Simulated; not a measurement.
# Ru3LuB2FeCl2, r2SCAN +U: a self-consistent calculation at fixed positions

Program: an electronic-structure code (development build), plane waves with its own PAW datasets. The cell is a stack of two films. It was generated, and needn't be a real material.

## Input

Lengths are in Å, energies in eV and positions fractional. Keys for the starting density, mixing and convergence are left out.

```yaml
crystal:
  lattice:
    - [5.630381, -0.071063, -0.010056]
    - [-0.548598, 3.189811, -0.010302]
    - [-0.014783, -0.029616, 8.326124]
  atoms:
    - { symbol: Ru, position: [0.299604, 0.177283, 0.168624], spin: 2.0 }
    - { symbol: Ru, position: [0.786422, 0.163648, 0.153385], spin: -2.0 }
    - { symbol: Ru, position: [0.540608, 0.186129, 0.410811], spin: 2.0 }
    - { symbol: Lu, position: [0.031851, 0.722787, 0.399296], spin: 0.0 }
    - { symbol: B, position: [0.039321, 0.714321, 0.081452], spin: 0.0 }
    - { symbol: B, position: [0.542315, 0.694675, 0.233352], spin: 0.0 }
    - { symbol: Fe, position: [0.371388, 0.102489, 0.636652], spin: -4.0 }
    - { symbol: Cl, position: [0.072923, 0.984141, 0.871032], spin: 0.0 }
    - { symbol: Cl, position: [0.560801, 0.73408, 0.808088], spin: 0.0 }
kpoints:
  mp_grid: { grid: [3, 6, 2], shift: [0.5, 0.0, 0.0] }
magnetization:
  spin_polarized: true
scf:
  occupations: { method: gaussian, width: 0.128 }
hamiltonian:
  pseudopotentials: { kind: paw }
  xc: r2scan
  hubbard:
    projectors: all-electron-ortho-atomic
    sites: [{ species: Fe, l: d, u_eff: 5.79 }]
basis:
  ecutwfc: 500
```

## Result

- Free energy: -39378.0225 eV per cell, -4375.3358 eV per atom (its zero depends on the PAW datasets)
- Energy extrapolated to zero smearing: -39378.0045 eV per cell
- Valence electrons: 109
- k-points at the start of the run: 20
- Spin: collinear
- Total spin moment of the cell: about -3.4 μB

Electrons near each atom are the smooth valence density's integral over a sphere (radii in Å: Ru 1.40, Lu 1.40, B 1.15, Fe 1.40, Cl 1.28). The spheres may overlap, only waves up to 11 Å⁻¹ are summed, and the values aren't ionic charges. The spin moments are the program's own, from other spheres that don't overlap.

| Atom | Electrons | Spin moment, μB |
|---|---|---|
| Ru 1 | 15.59 | 0.09 |
| Ru 2 | 15.49 | 0.03 |
| Ru 3 | 15.68 | 0.14 |
| Lu 4 | 22.99 | -0.01 |
| B 5 | 3.01 | -0.01 |
| B 6 | 3.27 | 0.00 |
| Fe 7 | 15.73 | -3.25 |
| Cl 8 | 6.32 | -0.01 |
| Cl 9 | 6.31 | -0.03 |

Eigenvalues of the Hubbard occupation matrices (spin up; spin down):

- Fe 7 3d: 0.04 0.06 0.14 0.21 0.93; 0.97 0.97 0.99 0.99 1.00

Long-wave Fourier components of the smooth valence density, as its integral over the cell times exp(-iG·r), in electrons:

| h k l | d, Å | Re | Im |
|---|---|---|---|
| 0 0 1 | 8.326 | -16.3 | -29.0 |
| 1 0 0 | 5.537 | -2.96 | -11.2 |
| 1 0 -1 | 4.621 | -3.41 | 18.7 |
| 1 0 1 | 4.600 | 9.34 | -4.75 |
| 0 0 2 | 4.163 | -6.26 | 1.65 |
| 1 0 -2 | 3.335 | 13.5 | -15.5 |
| 1 0 2 | 3.320 | 1.66 | 17.7 |
| 0 1 0 | 3.183 | 22.6 | -9.72 |
| 1 -1 0 | 3.006 | -8.68 | -33.8 |
| 0 1 -1 | 2.980 | 5.44 | -9.24 |
| 0 1 1 | 2.966 | -5.53 | -6.25 |
| 1 -1 1 | 2.831 | 5.81 | 33.5 |
| 1 -1 -1 | 2.823 | 17.9 | 17.3 |
| 0 0 3 | 2.775 | -7.91 | -19.9 |

This state isn't known to be the ground state.
